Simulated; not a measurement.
# Ge2Dy, a composed functional: a self-consistent calculation at fixed positions

Program: an electronic-structure code (development build), plane waves with its own PAW datasets. The cell is a known structure type with other elements put in, at an estimated volume. It was generated, and needn't be a real material.

## Input

Lengths are in Å, energies in eV and positions fractional. Keys for the starting density, mixing and convergence are left out.

```yaml
crystal:
  lattice:
    - [3.88907, 0.0, 0.0]
    - [-1.944535, 3.368036, 0.0]
    - [0.0, 0.0, 4.183543]
  atoms:
    - { symbol: Ge, position: [0.3333, 0.6667, 0.5] }
    - { symbol: Ge, position: [0.6666, 0.3333, 0.5] }
    - { symbol: Dy, position: [0.0, 0.0, 0.0] }
kpoints:
  mp_grid: { grid: [5, 5, 4], shift: [0.0, 0.0, 0.5] }
magnetization:
  spin_polarized: false
scf:
  occupations: { method: fermi_dirac, width: 0.0264 }
  lower_state_search: "off"
hamiltonian:
  pseudopotentials: { kind: paw }
  xc: { exchange: { pbe: 0.47, rpbe: 0.53 }, correlation: pbesol }
basis:
  ecutwfc: 420
```

## Result

- Free energy: -19228.6485 eV per cell, -6409.5495 eV per atom (its zero depends on the PAW datasets)
- Energy extrapolated to zero smearing: -19228.6063 eV per cell
- Valence electrons: 48
- k-points at the start of the run: 18
- Spin: not polarised

Electrons near each atom are the smooth valence density's integral over a sphere (radii in Å: Ge 1.40, Dy 1.40). The spheres may overlap, only waves up to 11 Å⁻¹ are summed, and the values aren't ionic charges.

| Atom | Electrons |
|---|---|
| Ge 1 | 13.59 |
| Ge 2 | 13.59 |
| Dy 3 | 18.04 |

Long-wave Fourier components of the smooth valence density, as its integral over the cell times exp(-iG·r), in electrons:

| h k l | d, Å | Re | Im |
|---|---|---|---|
| 0 0 1 | 4.184 | -7.22 | 0.00 |
| 0 1 0 | 3.368 | 3.35 | 0.00 |
| 1 0 0 | 3.368 | 3.35 | 0.00 |
| 1 -1 0 | 3.368 | 3.35 | 0.00 |
| 0 1 1 | 2.623 | 20.3 | 0.00 |
| 0 1 -1 | 2.623 | 20.3 | 0.00 |
| 1 0 1 | 2.623 | 20.3 | 0.00 |
| 1 0 -1 | 2.623 | 20.3 | 0.00 |
| 1 -1 1 | 2.623 | 20.3 | 0.00 |
| 1 -1 -1 | 2.623 | 20.3 | 0.00 |
| 0 0 2 | 2.092 | 24.2 | 0.00 |
| 1 1 0 | 1.944 | 22.6 | 0.00 |
| 1 -2 0 | 1.944 | 22.6 | 0.00 |
| 2 -1 0 | 1.944 | 22.6 | 0.01 |

This state isn't known to be the ground state.
